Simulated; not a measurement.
# Be2CdS4, PBE0: a self-consistent calculation at fixed positions

Program: an electronic-structure code (development build), plane waves with its own PAW datasets. The cell is a known structure type with other elements put in, then strained and with its atoms displaced. It was generated, and needn't be a real material.

## Input

Lengths are in Å, energies in eV and positions fractional. Keys for the starting density, mixing and convergence are left out.

```yaml
crystal:
  lattice:
    - [-0.060654, 5.330888, -0.096341]
    - [5.204339, -0.060654, 0.0373]
    - [2.536975, 2.725174, -5.119914]
  atoms:
    - { symbol: Be, position: [0.501482, 0.43922, 0.023242] }
    - { symbol: Cd, position: [0.019494, 0.014606, 0.963035] }
    - { symbol: Be, position: [0.742445, 0.245881, 0.506094] }
    - { symbol: S, position: [0.373351, 0.3854, 0.763911] }
    - { symbol: S, position: [0.58395, 0.080951, 0.272268] }
    - { symbol: S, position: [0.892824, 0.872349, 0.724078] }
    - { symbol: S, position: [0.139351, 0.607222, 0.293081] }
kpoints:
  mp_grid: { grid: [2, 2, 2], shift: [0, 0, 0] }
magnetization:
  spin_polarized: false
scf:
  occupations: { method: fermi_dirac }
hamiltonian:
  pseudopotentials: { kind: paw }
  xc: pbe0
basis:
  ecutwfc: 420
```

## Result

The hybrid ran on the mesh above. Its free energy and density were then corrected to a 4×4×4 mesh, by adding the change that a PBE run showed between the two meshes.

- Free energy: -12054.8731 eV per cell, -1722.1247 eV per atom (its zero depends on the PAW datasets)
- Valence electrons: 48
- k-points at the start of the run: 8
- Spin: not polarised

Electrons near each atom are the smooth valence density's integral over a sphere (radii in Å: Be 1.31, Cd 1.40, S 1.32). The spheres may overlap, only waves up to 11 Å⁻¹ are summed, and the values aren't ionic charges.

| Atom | Electrons |
|---|---|
| Be 1 | 1.81 |
| Cd 2 | 19.18 |
| Be 3 | 1.64 |
| S 4 | 5.48 |
| S 5 | 5.25 |
| S 6 | 5.27 |
| S 7 | 5.14 |

Long-wave Fourier components of the smooth valence density, as its integral over the cell times exp(-iG·r), in electrons:

| h k l | d, Å | Re | Im |
|---|---|---|---|
| 0 0 1 | 5.088 | 14.4 | 3.93 |
| 1 0 1 | 4.790 | 13.9 | 2.11 |
| 0 1 0 | 4.658 | 15.6 | -2.19 |
| 1 0 0 | 4.652 | 14.7 | -2.51 |
| 0 1 1 | 4.607 | 15.3 | 1.17 |
| 1 -1 0 | 3.765 | 15.2 | -0.19 |
| 1 1 1 | 3.681 | 14.7 | 1.20 |
| 1 -1 1 | 3.078 | 15.9 | 13.0 |
| 1 1 2 | 3.004 | 13.3 | -6.59 |
| 1 -1 -1 | 2.977 | 14.0 | -13.8 |
| 1 1 0 | 2.961 | 12.9 | 7.20 |
| 1 0 2 | 2.908 | 14.0 | 4.98 |
| 0 1 -1 | 2.859 | 11.6 | -4.23 |
| 0 1 2 | 2.824 | 11.8 | 2.86 |

This state isn't known to be the ground state.
